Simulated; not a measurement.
# BrBi2O4Ho, r2SCAN +U: a self-consistent calculation at fixed positions

Program: an electronic-structure code (development build), plane waves with its own PAW datasets. The cell is a known structure type with other elements put in, at an estimated volume. It was generated, and needn't be a real material.

## Input

Lengths are in Å, energies in eV and positions fractional. Keys for the starting density, mixing and convergence are left out.

```yaml
crystal:
  lattice:
    - [3.887185, 0.0, 0.0]
    - [0.0, 3.887185, 0.0]
    - [0.0, 0.0, 9.220816]
  atoms:
    - { symbol: Br, position: [0.0, 0.0, 0.5], spin: 0.0 }
    - { symbol: Bi, position: [0.5, 0.5, 0.7293], spin: 0.0 }
    - { symbol: Bi, position: [0.5, 0.5, 0.2707], spin: 0.0 }
    - { symbol: O, position: [0.5, 0.0, 0.851], spin: 0.0 }
    - { symbol: O, position: [0.0, 0.5, 0.851], spin: 0.0 }
    - { symbol: O, position: [0.5, 0.0, 0.149], spin: 0.0 }
    - { symbol: O, position: [0.0, 0.5, 0.149], spin: 0.0 }
    - { symbol: Ho, position: [0.0, 0.0, 0.0], spin: 4.0 }
kpoints:
  mp_grid: { grid: [5, 5, 2], shift: [0.0, 0.0, 0.5] }
magnetization:
  spin_polarized: true
  magnetic_field: -237.8
scf:
  occupations: { method: fermi_dirac }
hamiltonian:
  pseudopotentials: { kind: paw }
  xc: r2scan
  hubbard:
    projectors: all-electron-ortho-atomic
    sites: [{ species: Ho, l: f, u_eff: 3.36 }]
basis:
  ecutwfc: 500
```

## Result

- Free energy: -41228.0592 eV per cell, -5153.5074 eV per atom (its zero depends on the PAW datasets)
- Energy extrapolated to zero smearing: -41228.0592 eV per cell
- Valence electrons: 82
- k-points at the start of the run: 25 (the crystal's symmetry wasn't imposed)
- Spin: collinear
- Total spin moment of the cell: about -4.0 μB

Electrons near each atom are the smooth valence density's integral over a sphere (radii in Å: Br 1.40, Bi 1.40, O 0.95, Ho 1.40). The spheres may overlap, only waves up to 11 Å⁻¹ are summed, and the values aren't ionic charges. The spin moments are the program's own, from other spheres that don't overlap.

| Atom | Electrons | Spin moment, μB |
|---|---|---|
| Br 1 | 6.10 | 0.00 |
| Bi 2 | 12.69 | 0.00 |
| Bi 3 | 12.69 | 0.00 |
| O 4 | 5.73 | 0.00 |
| O 5 | 5.73 | 0.00 |
| O 6 | 5.73 | 0.00 |
| O 7 | 5.73 | 0.00 |
| Ho 8 | 18.78 | -3.96 |

Eigenvalues of the Hubbard occupation matrices (spin up; spin down):

- Ho 8 4f: 0.01 0.01 0.01 0.03 1.00 1.00 1.00; 1.00 1.00 1.00 1.00 1.00 1.00 1.00

Long-wave Fourier components of the smooth valence density, as its integral over the cell times exp(-iG·r), in electrons:

| h k l | d, Å | Re | Im |
|---|---|---|---|
| 0 0 1 | 9.221 | 23.6 | 0.00 |
| 0 0 2 | 4.610 | -5.83 | 0.00 |
| 0 1 0 | 3.887 | 0.31 | 0.00 |
| 1 0 0 | 3.887 | 0.31 | 0.00 |
| 0 1 1 | 3.582 | 13.7 | 0.00 |
| 0 1 -1 | 3.582 | 13.7 | 0.00 |
| 1 0 1 | 3.582 | 13.7 | 0.00 |
| 1 0 -1 | 3.582 | 13.7 | 0.00 |
| 0 0 3 | 3.074 | -0.67 | 0.00 |
| 0 1 2 | 2.972 | 31.2 | 0.00 |
| 0 1 -2 | 2.972 | 31.2 | 0.00 |
| 1 0 2 | 2.972 | 31.2 | 0.00 |
| 1 0 -2 | 2.972 | 31.2 | 0.00 |
| 1 1 0 | 2.749 | 12.1 | 0.00 |

This state isn't known to be the ground state. An open f shell has many self-consistent states, and a run often ends in a higher one.
